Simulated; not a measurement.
# Ni12P4, PBE: a self-consistent calculation at fixed positions

Program: an electronic-structure code (development build), plane waves with its own PAW datasets. The cell is a known structure type with other elements put in, then strained and with its atoms displaced. It was generated, and needn't be a real material.

## Input

Lengths are in Å, energies in eV and positions fractional. Keys for the starting density, mixing and convergence are left out.

```yaml
crystal:
  lattice:
    - [5.734996, -0.010841, 0.007158]
    - [-0.013517, 7.135905, -0.007588]
    - [0.006193, -0.005265, 4.959595]
  atoms:
    - { symbol: Ni, position: [0.043841, 0.229867, 0.863293] }
    - { symbol: Ni, position: [0.47145, 0.754804, 0.364292] }
    - { symbol: Ni, position: [0.512468, 0.278246, 0.635975] }
    - { symbol: Ni, position: [0.971777, 0.773995, 0.123866] }
    - { symbol: P, position: [0.885807, 0.274526, 0.463604] }
    - { symbol: P, position: [0.601161, 0.736753, 0.006214] }
    - { symbol: P, position: [0.397238, 0.265756, 0.00147] }
    - { symbol: P, position: [0.107425, 0.716949, 0.538849] }
    - { symbol: Ni, position: [0.164111, 0.04664, 0.397213] }
    - { symbol: Ni, position: [0.305298, 0.927326, 0.808072] }
    - { symbol: Ni, position: [0.662247, 0.454437, 0.124213] }
    - { symbol: Ni, position: [0.842312, 0.542928, 0.652093] }
    - { symbol: Ni, position: [0.82549, 0.950746, 0.658227] }
    - { symbol: Ni, position: [0.668172, 0.035248, 0.130302] }
    - { symbol: Ni, position: [0.338315, 0.561906, 0.849185] }
    - { symbol: Ni, position: [0.154205, 0.420978, 0.349847] }
kpoints:
  mp_grid: { grid: [3, 3, 4], shift: [0.0, 0.5, 0.5] }
magnetization:
  spin_polarized: false
scf:
  occupations: { method: fermi_dirac }
  lower_state_search: "off"
hamiltonian:
  pseudopotentials: { kind: paw }
  xc: pbe
basis:
  ecutwfc: 420
```

## Result

- Free energy: -73101.5638 eV per cell, -4568.8477 eV per atom (its zero depends on the PAW datasets)
- Energy extrapolated to zero smearing: -73101.3908 eV per cell
- Valence electrons: 236
- k-points at the start of the run: 18
- Spin: not polarised

Electrons near each atom are the smooth valence density's integral over a sphere (radii in Å: Ni 1.38, P 1.39). The spheres may overlap, only waves up to 11 Å⁻¹ are summed, and the values aren't ionic charges.

| Atom | Electrons |
|---|---|
| Ni 1 | 17.76 |
| Ni 2 | 18.00 |
| Ni 3 | 17.98 |
| Ni 4 | 17.69 |
| P 5 | 5.58 |
| P 6 | 5.86 |
| P 7 | 5.66 |
| P 8 | 5.35 |
| Ni 9 | 17.68 |
| Ni 10 | 17.71 |
| Ni 11 | 18.01 |
| Ni 12 | 18.05 |
| Ni 13 | 17.55 |
| Ni 14 | 17.67 |
| Ni 15 | 18.02 |
| Ni 16 | 18.05 |

Long-wave Fourier components of the smooth valence density, as its integral over the cell times exp(-iG·r), in electrons:

| h k l | d, Å | Re | Im |
|---|---|---|---|
| 0 1 0 | 7.136 | 0.93 | 2.28 |
| 1 0 0 | 5.735 | 2.51 | -3.54 |
| 0 0 1 | 4.960 | -1.78 | 9.75 |
| 1 -1 0 | 4.479 | 10.0 | 1.72 |
| 1 1 0 | 4.462 | 5.55 | -4.87 |
| 0 1 -1 | 4.077 | -13.6 | 3.65 |
| 0 1 1 | 4.069 | 9.59 | 4.52 |
| 1 0 1 | 3.756 | 0.52 | 9.82 |
| 1 0 -1 | 3.747 | -11.0 | 7.38 |
| 0 2 0 | 3.568 | 24.0 | 14.7 |
| 1 -1 1 | 3.329 | 4.08 | 3.53 |
| 1 -1 -1 | 3.318 | -9.42 | 2.30 |
| 1 1 1 | 3.318 | 13.2 | 16.1 |
| 1 1 -1 | 3.316 | 10.8 | 0.83 |

This state isn't known to be the ground state.
